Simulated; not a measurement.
# Te4PbIn3, a composed functional: a self-consistent calculation at fixed positions

Program: an electronic-structure code (development build), plane waves with its own PAW datasets. The cell is a crystal's, with a point defect. It was generated, and needn't be a real material.

## Input

Lengths are in Å, energies in eV and positions fractional. Keys for the starting density, mixing and convergence are left out.

```yaml
crystal:
  lattice:
    - [6.540597, 3.685456, -0.093037]
    - [-2.186358, 3.696125, 0.106127]
    - [1.97008, 1.365744, 8.892055]
  atoms:
    - { symbol: Te, position: [0.384742, 0.030191, 0.850282] }
    - { symbol: Te, position: [0.881758, 0.485602, 0.856474] }
    - { symbol: Te, position: [0.191203, 0.990207, 0.483945] }
    - { symbol: Te, position: [0.678524, 0.505701, 0.503321] }
    - { symbol: Pb, position: [0.976806, 0.982498, 0.984425] }
    - { symbol: In, position: [0.523531, 0.51126, 0.00584] }
    - { symbol: In, position: [0.413644, 0.506543, 0.329701] }
    - { symbol: In, position: [0.872939, 0.988505, 0.357779] }
kpoints:
  mp_grid: { grid: [3, 4, 2], shift: [0.5, 0.0, 0.5] }
magnetization:
  spin_polarized: false
scf:
  occupations: { method: fermi_dirac }
  lower_state_search: "off"
hamiltonian:
  pseudopotentials: { kind: paw }
  xc: { exchange: r2scan, correlation: pbesol }
basis:
  ecutwfc: 500
```

## Result

- Free energy: -56816.5963 eV per cell, -7102.0745 eV per atom (its zero depends on the PAW datasets)
- Energy extrapolated to zero smearing: -56816.5633 eV per cell
- Valence electrons: 117
- k-points at the start of the run: 12
- Spin: not polarised

Electrons near each atom are the smooth valence density's integral over a sphere (radii in Å: Te 1.40, Pb 1.40, In 1.40). The spheres may overlap, only waves up to 11 Å⁻¹ are summed, and the values aren't ionic charges.

| Atom | Electrons |
|---|---|
| Te 1 | 14.10 |
| Te 2 | 14.34 |
| Te 3 | 14.13 |
| Te 4 | 14.20 |
| Pb 5 | 12.16 |
| In 6 | 11.41 |
| In 7 | 11.38 |
| In 8 | 11.42 |

Long-wave Fourier components of the smooth valence density, as its integral over the cell times exp(-iG·r), in electrons:

| h k l | d, Å | Re | Im |
|---|---|---|---|
| 0 0 1 | 8.913 | -0.26 | 3.46 |
| 1 0 0 | 7.271 | -2.37 | 5.49 |
| 1 0 1 | 6.477 | 1.13 | 4.72 |
| 1 0 -1 | 5.053 | 1.71 | -0.84 |
| 0 0 2 | 4.456 | 29.9 | 44.4 |
| 1 0 2 | 4.306 | 2.61 | 7.72 |
| 0 1 0 | 4.289 | 0.11 | 0.68 |
| 0 1 1 | 3.942 | 1.87 | -1.06 |
| 0 1 -1 | 3.793 | -4.83 | -2.78 |
| 1 -1 0 | 3.749 | 25.1 | -25.7 |
| 2 0 1 | 3.703 | 27.0 | 19.8 |
| 1 1 0 | 3.642 | 22.7 | -22.5 |
| 2 0 0 | 3.636 | 8.12 | 22.4 |
| 1 1 1 | 3.587 | 9.39 | -18.5 |

This state isn't known to be the ground state.
